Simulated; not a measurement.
# Os4Tm4, a composed functional: a self-consistent calculation at fixed positions

Program: an electronic-structure code (development build), plane waves with its own PAW datasets. The cell is a known structure type with other elements put in, at an estimated volume. It was generated, and needn't be a real material.

## Input

Lengths are in Å, energies in eV and positions fractional. Keys for the starting density, mixing and convergence are left out.

```yaml
crystal:
  lattice:
    - [7.08941006, 0.0, 0.0]
    - [0.0, 4.18641862, 0.0]
    - [0.0, 0.0, 5.50040489]
  atoms:
    - { symbol: Os, position: [0.04, 0.25, 0.63] }
    - { symbol: Os, position: [0.46, 0.75, 0.13] }
    - { symbol: Os, position: [0.54, 0.25, 0.87] }
    - { symbol: Os, position: [0.96, 0.75, 0.37] }
    - { symbol: Tm, position: [0.177, 0.25, 0.134] }
    - { symbol: Tm, position: [0.323, 0.75, 0.634] }
    - { symbol: Tm, position: [0.677, 0.25, 0.366] }
    - { symbol: Tm, position: [0.823, 0.75, 0.866] }
kpoints:
  mp_grid: { grid: [3, 4, 3], shift: [0.0, 0.5, 0.0] }
magnetization:
  spin_polarized: false
scf:
  occupations: { method: cold, width: 0.0561 }
  lower_state_search: "off"
hamiltonian:
  pseudopotentials: { kind: paw }
  xc: { exchange: { rpw86: 0.86, slater: 0.14 }, correlation: lyp }
basis:
  ecutwfc: 420
```

## Result

- Free energy: -97209.8812 eV per cell, -12151.2352 eV per atom (its zero depends on the PAW datasets)
- Energy extrapolated to zero smearing: -97209.8907 eV per cell
- Valence electrons: 156
- k-points at the start of the run: 8
- Spin: not polarised

Electrons near each atom are the smooth valence density's integral over a sphere (radii in Å: Os 1.40, Tm 1.40). The spheres may overlap, only waves up to 11 Å⁻¹ are summed, and the values aren't ionic charges.

| Atom | Electrons |
|---|---|
| Os 1 | 14.93 |
| Os 2 | 14.93 |
| Os 3 | 14.93 |
| Os 4 | 14.93 |
| Tm 5 | 21.13 |
| Tm 6 | 21.13 |
| Tm 7 | 21.13 |
| Tm 8 | 21.13 |

Long-wave Fourier components of the smooth valence density, as its integral over the cell times exp(-iG·r), in electrons:

| h k l | d, Å | Re | Im |
|---|---|---|---|
| 1 0 1 | 4.346 | -9.99 | 0.00 |
| 1 0 -1 | 4.346 | -9.99 | 0.00 |
| 2 0 0 | 3.545 | -4.85 | 0.00 |
| 0 1 1 | 3.331 | -20.4 | 0.00 |
| 0 1 -1 | 3.331 | 20.4 | 0.00 |
| 1 1 1 | 3.015 | -31.5 | 0.00 |
| 1 1 -1 | 3.015 | -31.5 | 0.00 |
| 1 -1 1 | 3.015 | 31.5 | 0.00 |
| 1 -1 -1 | 3.015 | 31.5 | 0.00 |
| 2 0 1 | 2.980 | -24.7 | 0.00 |
| 2 0 -1 | 2.980 | 24.7 | 0.00 |
| 0 0 2 | 2.750 | -8.72 | 0.00 |
| 2 1 0 | 2.705 | -62.5 | 0.00 |
| 2 -1 0 | 2.705 | 62.5 | 0.00 |

This state isn't known to be the ground state.
